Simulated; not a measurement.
# Sc2Se2Ga2, PBE: a self-consistent calculation at fixed positions

Program: an electronic-structure code (development build), plane waves with its own PAW datasets. The cell is disordered. It was generated, and needn't be a real material.

## Input

Lengths are in Å, energies in eV and positions fractional. Keys for the starting density, mixing and convergence are left out.

```yaml
crystal:
  lattice:
    - [4.586828, -0.890338, -0.15285]
    - [0.446822, 6.049342, -0.49401]
    - [0.320883, -0.936033, 4.471448]
  atoms:
    - { symbol: Sc, position: [0.180423, 0.75273, 0.287673] }
    - { symbol: Sc, position: [0.958674, 0.157502, 0.798688] }
    - { symbol: Se, position: [0.70366, 0.974106, 0.242699] }
    - { symbol: Se, position: [0.522233, 0.676114, 0.746609] }
    - { symbol: Ga, position: [0.357144, 0.302372, 0.240057] }
    - { symbol: Ga, position: [0.846754, 0.39979, 0.413533] }
kpoints:
  mp_grid: { grid: [4, 3, 4], shift: [0.5, 0.5, 0.5] }
magnetization:
  spin_polarized: false
scf:
  occupations: { method: fermi_dirac }
  lower_state_search: "off"
hamiltonian:
  pseudopotentials: { kind: paw }
  xc: pbe
basis:
  ecutwfc: 420
```

## Result

- Free energy: -22777.0759 eV per cell, -3796.1793 eV per atom (its zero depends on the PAW datasets)
- Energy extrapolated to zero smearing: -22777.0010 eV per cell
- Valence electrons: 80
- k-points at the start of the run: 24
- Spin: not polarised

Electrons near each atom are the smooth valence density's integral over a sphere (radii in Å: Sc 1.40, Se 1.40, Ga 1.40). The spheres may overlap, only waves up to 11 Å⁻¹ are summed, and the values aren't ionic charges.

| Atom | Electrons |
|---|---|
| Sc 1 | 9.56 |
| Sc 2 | 9.53 |
| Se 3 | 15.28 |
| Se 4 | 15.04 |
| Ga 5 | 12.12 |
| Ga 6 | 12.41 |

Long-wave Fourier components of the smooth valence density, as its integral over the cell times exp(-iG·r), in electrons:

| h k l | d, Å | Re | Im |
|---|---|---|---|
| 0 1 0 | 5.819 | -0.28 | -1.29 |
| 1 0 0 | 4.639 | -6.00 | 9.64 |
| 0 0 1 | 4.395 | -7.65 | -16.4 |
| 0 1 -1 | 4.080 | 17.5 | 7.27 |
| 1 -1 0 | 3.814 | 1.00 | 19.6 |
| 1 1 0 | 3.466 | 5.20 | -4.06 |
| 1 0 1 | 3.267 | -5.26 | -6.30 |
| 1 -1 1 | 3.248 | -1.65 | 16.9 |
| 0 1 1 | 3.124 | -0.44 | -5.06 |
| 1 0 -1 | 3.120 | -2.10 | -3.07 |
| 0 2 0 | 2.910 | -9.06 | 3.45 |
| 1 1 -1 | 2.907 | -29.5 | -4.73 |
| 0 2 -1 | 2.801 | -28.1 | -1.05 |
| 1 -1 -1 | 2.615 | 18.8 | -5.10 |

This state isn't known to be the ground state.
